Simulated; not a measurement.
# Sc3SnBAg6Tm2, r2SCAN: a self-consistent calculation at fixed positions

Program: an electronic-structure code (development build), plane waves with its own PAW datasets. The cell is a stack of two films. It was generated, and needn't be a real material.

## Input

Lengths are in Å, energies in eV and positions fractional. Keys for the starting density, mixing and convergence are left out.

```yaml
crystal:
  lattice:
    - [4.420975, 0.051236, -0.081512]
    - [0.051236, 4.413234, 0.004877]
    - [-0.248258, 0.014855, 13.27279]
  atoms:
    - { symbol: Sc, position: [0.436316, 0.350803, 0.089446] }
    - { symbol: Sc, position: [0.953108, 0.843858, 0.105655] }
    - { symbol: Sc, position: [0.943805, 0.374963, 0.27894] }
    - { symbol: Sn, position: [0.45369, 0.850481, 0.268508] }
    - { symbol: B, position: [0.893766, 0.362795, 0.084692] }
    - { symbol: Ag, position: [0.172722, 0.327715, 0.475679] }
    - { symbol: Ag, position: [0.231242, 0.3203, 0.762433] }
    - { symbol: Ag, position: [0.65275, 0.326287, 0.620529] }
    - { symbol: Ag, position: [0.718725, 0.347617, 0.90939] }
    - { symbol: Ag, position: [0.210779, 0.880395, 0.621175] }
    - { symbol: Ag, position: [0.169474, 0.811087, 0.911673] }
    - { symbol: Tm, position: [0.685385, 0.827309, 0.478167] }
    - { symbol: Tm, position: [0.674399, 0.820453, 0.769025] }
kpoints:
  mp_grid: { grid: [4, 4, 2], shift: [0.0, 0.5, 0.0] }
magnetization:
  spin_polarized: false
scf:
  occupations: { method: fermi_dirac }
  lower_state_search: standard
hamiltonian:
  pseudopotentials: { kind: paw }
  xc: r2scan
basis:
  ecutwfc: 500
```

## Result

- Free energy: -84085.6070 eV per cell, -6468.1236 eV per atom (its zero depends on the PAW datasets)
- Energy extrapolated to zero smearing: -84085.2268 eV per cell
- Valence electrons: 210
- k-points at the start of the run: 16
- Spin: not polarised

Electrons near each atom are the smooth valence density's integral over a sphere (radii in Å: Sc 1.40, Sn 1.40, B 1.15, Ag 1.40, Tm 1.40). The spheres may overlap, only waves up to 11 Å⁻¹ are summed, and the values aren't ionic charges.

| Atom | Electrons |
|---|---|
| Sc 1 | 9.81 |
| Sc 2 | 9.77 |
| Sc 3 | 9.42 |
| Sn 4 | 12.43 |
| B 5 | 3.02 |
| Ag 6 | 18.19 |
| Ag 7 | 18.17 |
| Ag 8 | 18.22 |
| Ag 9 | 18.15 |
| Ag 10 | 18.23 |
| Ag 11 | 18.11 |
| Tm 12 | 20.93 |
| Tm 13 | 21.00 |

Long-wave Fourier components of the smooth valence density, as its integral over the cell times exp(-iG·r), in electrons:

| h k l | d, Å | Re | Im |
|---|---|---|---|
| 0 0 1 | 13.266 | -15.6 | 42.6 |
| 0 0 2 | 6.633 | 2.79 | 1.13 |
| 0 0 3 | 4.422 | -21.4 | 6.49 |
| 1 0 0 | 4.418 | -8.08 | 4.35 |
| 0 1 0 | 4.412 | 2.63 | 5.59 |
| 1 0 -1 | 4.239 | 7.99 | 7.44 |
| 0 1 1 | 4.190 | -6.55 | 2.61 |
| 0 1 -1 | 4.183 | -9.35 | -2.06 |
| 1 0 1 | 4.146 | 7.65 | -6.44 |
| 1 0 -2 | 3.742 | 15.0 | -2.29 |
| 0 1 2 | 3.679 | -9.89 | -8.45 |
| 0 1 -2 | 3.669 | 4.05 | 1.46 |
| 1 0 2 | 3.615 | 4.22 | 7.88 |
| 0 0 4 | 3.317 | 10.7 | 4.40 |

This state isn't known to be the ground state.
